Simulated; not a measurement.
# Eu2Cs2Ti2Se6, RPBE: a self-consistent calculation at fixed positions

Program: an electronic-structure code (development build), plane waves with its own PAW datasets. The cell is a known structure type with other elements put in, at an estimated volume. It was generated, and needn't be a real material.

## Input

Lengths are in Å, energies in eV and positions fractional. Keys for the starting density, mixing and convergence are left out.

```yaml
crystal:
  lattice:
    - [4.26753187, 0.0, 0.0]
    - [2.13376544, -7.71430151, 0.0]
    - [0.0, 0.0, -11.11854795]
  atoms:
    - { symbol: Eu, position: [0.0, 0.0, 0.0] }
    - { symbol: Eu, position: [0.0, 0.0, 0.5] }
    - { symbol: Cs, position: [0.74229, 0.51542, 0.75] }
    - { symbol: Cs, position: [0.25771, 0.48458, 0.25] }
    - { symbol: Ti, position: [0.46007, 0.07986, 0.75] }
    - { symbol: Ti, position: [0.53993, 0.92014, 0.25] }
    - { symbol: Se, position: [0.06055, 0.8789, 0.75] }
    - { symbol: Se, position: [0.93945, 0.1211, 0.25] }
    - { symbol: Se, position: [0.37708, 0.24584, 0.94766] }
    - { symbol: Se, position: [0.62292, 0.75416, 0.44766] }
    - { symbol: Se, position: [0.62292, 0.75416, 0.05234] }
    - { symbol: Se, position: [0.37708, 0.24584, 0.55234] }
kpoints:
  mp_grid: { grid: [5, 3, 2], shift: [0.0, 0.5, 0.5] }
magnetization:
  spin_polarized: false
scf:
  occupations: { method: fermi_dirac }
  lower_state_search: "off"
hamiltonian:
  pseudopotentials: { kind: paw }
  xc: rpbe
basis:
  ecutwfc: 420
```

## Result

- Free energy: -66777.3011 eV per cell, -5564.7751 eV per atom (its zero depends on the PAW datasets)
- Energy extrapolated to zero smearing: -66776.4676 eV per cell
- Valence electrons: 172
- k-points at the start of the run: 8
- Spin: not polarised

Electrons near each atom are the smooth valence density's integral over a sphere (radii in Å: Eu 1.40, Cs 1.40, Ti 1.40, Se 1.40). The spheres may overlap, only waves up to 11 Å⁻¹ are summed, and the values aren't ionic charges.

| Atom | Electrons |
|---|---|
| Eu 1 | 14.76 |
| Eu 2 | 14.76 |
| Cs 3 | 6.73 |
| Cs 4 | 6.73 |
| Ti 5 | 10.79 |
| Ti 6 | 10.79 |
| Se 7 | 15.13 |
| Se 8 | 15.13 |
| Se 9 | 15.08 |
| Se 10 | 15.08 |
| Se 11 | 15.08 |
| Se 12 | 15.08 |

Long-wave Fourier components of the smooth valence density, as its integral over the cell times exp(-iG·r), in electrons:

| h k l | d, Å | Re | Im |
|---|---|---|---|
| 0 1 0 | 7.714 | 58.2 | 0.00 |
| 0 1 1 | 6.338 | 7.53 | 0.00 |
| 0 1 -1 | 6.338 | -7.53 | 0.00 |
| 0 0 2 | 5.559 | 12.0 | 0.00 |
| 0 1 2 | 4.510 | 1.53 | 0.00 |
| 0 1 -2 | 4.510 | 1.53 | 0.00 |
| 1 0 0 | 4.113 | -6.65 | 0.00 |
| 1 1 0 | 4.113 | -6.65 | 0.00 |
| 1 0 1 | 3.858 | 16.0 | 0.00 |
| 1 0 -1 | 3.858 | -16.0 | 0.00 |
| 1 1 1 | 3.858 | -16.0 | 0.00 |
| 1 1 -1 | 3.858 | 16.0 | 0.00 |
| 0 2 0 | 3.857 | -7.57 | 0.00 |
| 0 2 1 | 3.644 | -8.01 | 0.00 |

This state isn't known to be the ground state.
